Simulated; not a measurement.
# Cs2O4H6, r2SCAN: a self-consistent calculation at fixed positions

Program: an electronic-structure code (development build), plane waves with its own PAW datasets. The cell is a slab in vacuum. It was generated, and needn't be a real material.

## Input

Lengths are in Å, energies in eV and positions fractional. Keys for the starting density, mixing and convergence are left out.

```yaml
crystal:
  lattice:
    - [8.007687, 0.0, 0.0]
    - [1.286356, 4.051157, 0.0]
    - [0.0, 0.0, 20.88118954]
  atoms:
    - { symbol: Cs, position: [0.85736, 0.766391, 0.5598262] }
    - { symbol: Cs, position: [0.325338, 0.04958, 0.5047179] }
    - { symbol: O, position: [0.110316, 0.695174, 0.42397583] }
    - { symbol: O, position: [0.645269, 0.39945, 0.47292658] }
    - { symbol: O, position: [0.939129, 0.27551, 0.44017816] }
    - { symbol: O, position: [0.55468, 0.420131, 0.59293507] }
    - { symbol: H, position: [0.257135, 0.62121, 0.40706493] }
    - { symbol: H, position: [0.796463, 0.334584, 0.4603179] }
    - { symbol: H, position: [0.020901, 0.470094, 0.42917409] }
    - { symbol: H, position: [0.60161, 0.421526, 0.53708333] }
    - { symbol: H, position: [0.017547, 0.978016, 0.42696848] }
    - { symbol: H, position: [0.517019, 0.489131, 0.43209771] }
kpoints:
  mp_grid: { grid: [3, 5, 1], shift: [0.0, 0.5, 0.0] }
magnetization:
  spin_polarized: false
scf:
  occupations: { method: fermi_dirac }
  lower_state_search: "off"
hamiltonian:
  pseudopotentials: { kind: paw }
  xc: r2scan
efield:
  axis: 3
  dipole_correction: true
  amplitude: 0.127
basis:
  ecutwfc: 500
```

## Result

- Free energy: -13740.1458 eV per cell, -1145.0121 eV per atom (its zero depends on the PAW datasets)
- Energy extrapolated to zero smearing: -13740.1047 eV per cell
- Valence electrons: 48
- k-points at the start of the run: 8
- Spin: not polarised

Electrons near each atom are the smooth valence density's integral over a sphere (radii in Å: Cs 1.40, O 0.95, H 0.66). The spheres may overlap, only waves up to 11 Å⁻¹ are summed, and the values aren't ionic charges.

| Atom | Electrons |
|---|---|
| Cs 1 | 6.68 |
| Cs 2 | 6.69 |
| O 3 | 5.76 |
| O 4 | 5.70 |
| O 5 | 5.85 |
| O 6 | 5.54 |
| H 7 | 0.67 |
| H 8 | 0.88 |
| H 9 | 0.69 |
| H 10 | 0.72 |
| H 11 | 0.76 |
| H 12 | 0.57 |

Long-wave Fourier components of the smooth valence density, as its integral over the cell times exp(-iG·r), in electrons:

| h k l | d, Å | Re | Im |
|---|---|---|---|
| 0 0 1 | 20.881 | -44.0 | -0.99 |
| 0 0 2 | 10.441 | 33.3 | 2.39 |
| 1 0 0 | 7.632 | 2.12 | 4.82 |
| 1 0 1 | 7.168 | -5.35 | -10.2 |
| 1 0 -1 | 7.168 | 1.63 | 1.51 |
| 0 0 3 | 6.960 | -19.0 | -4.31 |
| 1 0 2 | 6.161 | 6.69 | 13.0 |
| 1 0 -2 | 6.161 | -4.61 | -6.74 |
| 0 0 4 | 5.220 | 5.14 | 6.33 |
| 1 0 3 | 5.143 | -5.29 | -12.4 |
| 1 0 -3 | 5.143 | 6.11 | 9.33 |
| 1 0 4 | 4.309 | 1.27 | 8.73 |
| 1 0 -4 | 4.309 | -6.10 | -8.77 |
| 0 0 5 | 4.176 | 5.16 | -7.80 |

This state isn't known to be the ground state.
